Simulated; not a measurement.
# Si4Ir4Gd4, r2SCAN: a self-consistent calculation at fixed positions

Program: an electronic-structure code (development build), plane waves with its own PAW datasets. The cell is a known structure type with other elements put in, at an estimated volume. It was generated, and needn't be a real material.

## Input

Lengths are in Å, energies in eV and positions fractional. Keys for the starting density, mixing and convergence are left out.

```yaml
crystal:
  lattice:
    - [6.812023, 0.0, 0.0]
    - [0.0, 4.200528, 0.0]
    - [0.0, 0.0, 7.48907]
  atoms:
    - { symbol: Si, position: [0.2804, 0.25, 0.3985] }
    - { symbol: Si, position: [0.2196, 0.75, 0.8985] }
    - { symbol: Si, position: [0.7804, 0.25, 0.1015] }
    - { symbol: Si, position: [0.7196, 0.75, 0.6015] }
    - { symbol: Ir, position: [0.1567, 0.25, 0.0656] }
    - { symbol: Ir, position: [0.3433, 0.75, 0.5656] }
    - { symbol: Ir, position: [0.6567, 0.25, 0.4344] }
    - { symbol: Ir, position: [0.8433, 0.75, 0.9344] }
    - { symbol: Gd, position: [0.0046, 0.25, 0.685] }
    - { symbol: Gd, position: [0.4954, 0.75, 0.185] }
    - { symbol: Gd, position: [0.5046, 0.25, 0.815] }
    - { symbol: Gd, position: [0.9954, 0.75, 0.315] }
kpoints:
  mp_grid: { grid: [3, 4, 3], shift: [0.5, 0.0, 0.5] }
magnetization:
  spin_polarized: false
scf:
  occupations: { method: fermi_dirac, width: 0.0298 }
  lower_state_search: standard
hamiltonian:
  pseudopotentials: { kind: paw }
  xc: r2scan
basis:
  ecutwfc: 500
```

## Result

- Free energy: -87715.3635 eV per cell, -7309.6136 eV per atom (its zero depends on the PAW datasets)
- Energy extrapolated to zero smearing: -87715.3448 eV per cell
- Valence electrons: 156
- k-points at the start of the run: 19 (the crystal's symmetry wasn't imposed)
- Spin: not polarised

Electrons near each atom are the smooth valence density's integral over a sphere (radii in Å: Si 1.40, Ir 1.40, Gd 1.40). The spheres may overlap, only waves up to 11 Å⁻¹ are summed, and the values aren't ionic charges.

| Atom | Electrons |
|---|---|
| Si 1 | 3.69 |
| Si 2 | 3.69 |
| Si 3 | 3.69 |
| Si 4 | 3.69 |
| Ir 5 | 16.13 |
| Ir 6 | 16.13 |
| Ir 7 | 16.13 |
| Ir 8 | 16.13 |
| Gd 9 | 16.00 |
| Gd 10 | 16.00 |
| Gd 11 | 16.00 |
| Gd 12 | 16.00 |

Long-wave Fourier components of the smooth valence density, as its integral over the cell times exp(-iG·r), in electrons:

| h k l | d, Å | Re | Im |
|---|---|---|---|
| 1 0 1 | 5.039 | 6.90 | 0.00 |
| 1 0 -1 | 5.039 | 6.90 | 0.00 |
| 0 0 2 | 3.744 | 0.61 | 0.00 |
| 0 1 1 | 3.664 | 21.9 | 0.00 |
| 0 1 -1 | 3.664 | -21.9 | 0.00 |
| 2 0 0 | 3.406 | 23.4 | 0.00 |
| 1 0 2 | 3.281 | -22.4 | 0.00 |
| 1 0 -2 | 3.281 | 22.4 | 0.00 |
| 1 1 1 | 3.227 | -28.1 | 0.00 |
| 1 1 -1 | 3.227 | -28.1 | 0.00 |
| 1 -1 1 | 3.227 | 28.1 | 0.00 |
| 1 -1 -1 | 3.227 | 28.1 | 0.00 |
| 2 0 1 | 3.100 | -11.9 | 0.00 |
| 2 0 -1 | 3.100 | 11.9 | 0.00 |

This state isn't known to be the ground state.
